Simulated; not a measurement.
# LaNiO3, B3LYP: a self-consistent calculation at fixed positions

Program: an electronic-structure code (development build), plane waves with its own PAW datasets. The cell is a known structure type with other elements put in, at an estimated volume. It was generated, and needn't be a real material.

## Input

Lengths are in Å, energies in eV and positions fractional. Keys for the starting density, mixing and convergence are left out.

```yaml
crystal:
  lattice:
    - [3.7767354, 0.0, 0.0]
    - [0.0, 3.7767354, 0.0]
    - [0.0, 0.0, 4.61742457]
  atoms:
    - { symbol: La, position: [0.0, 0.0, 0.0] }
    - { symbol: Ni, position: [0.5, 0.5, 0.5677], spin: 2.0 }
    - { symbol: O, position: [0.5, 0.5, 0.2087] }
    - { symbol: O, position: [0.5, 0.0, 0.6919] }
    - { symbol: O, position: [0.0, 0.5, 0.6919] }
kpoints:
  mp_grid: { grid: [5, 5, 4], shift: [0, 0, 0] }
magnetization:
  spin_polarized: true
scf:
  occupations: { method: fermi_dirac }
hamiltonian:
  pseudopotentials: { kind: paw }
  xc: b3lyp
basis:
  ecutwfc: 420
```

## Result

- Free energy: -13822.0819 eV per cell, -2764.4164 eV per atom (its zero depends on the PAW datasets)
- Energy extrapolated to zero smearing: -13822.0805 eV per cell
- Valence electrons: 47
- k-points at the start of the run: 18
- Spin: collinear
- Total spin moment of the cell: about 1.0 μB

Electrons near each atom are the smooth valence density's integral over a sphere (radii in Å: La 1.40, Ni 1.38, O 0.95). The spheres may overlap, only waves up to 11 Å⁻¹ are summed, and the values aren't ionic charges. The spin moments are the program's own, from other spheres that don't overlap.

| Atom | Electrons | Spin moment, μB |
|---|---|---|
| La 1 | 8.24 | 0.00 |
| Ni 2 | 18.65 | 0.91 |
| O 3 | 5.75 | -0.08 |
| O 4 | 5.74 | -0.02 |
| O 5 | 5.76 | 0.06 |

Long-wave Fourier components of the smooth valence density, as its integral over the cell times exp(-iG·r), in electrons:

| h k l | d, Å | Re | Im |
|---|---|---|---|
| 0 0 1 | 4.617 | -9.88 | 11.4 |
| 0 1 0 | 3.777 | -14.3 | 0.00 |
| 1 0 0 | 3.777 | -14.2 | 0.00 |
| 0 1 1 | 2.923 | 14.8 | -1.09 |
| 0 1 -1 | 2.923 | 14.8 | 1.09 |
| 1 0 1 | 2.923 | 14.8 | -1.05 |
| 1 0 -1 | 2.923 | 14.8 | 1.05 |
| 1 1 0 | 2.671 | 11.6 | 0.00 |
| 1 -1 0 | 2.671 | 11.6 | 0.00 |
| 1 1 1 | 2.312 | -4.74 | -5.60 |
| 1 1 -1 | 2.312 | -4.74 | 5.60 |
| 1 -1 1 | 2.312 | -4.74 | -5.60 |
| 1 -1 -1 | 2.312 | -4.74 | 5.60 |
| 0 0 2 | 2.309 | 1.33 | -15.5 |

A later search on this cell and these settings reached a state 42 meV per atom lower, so the state above isn't the ground state.
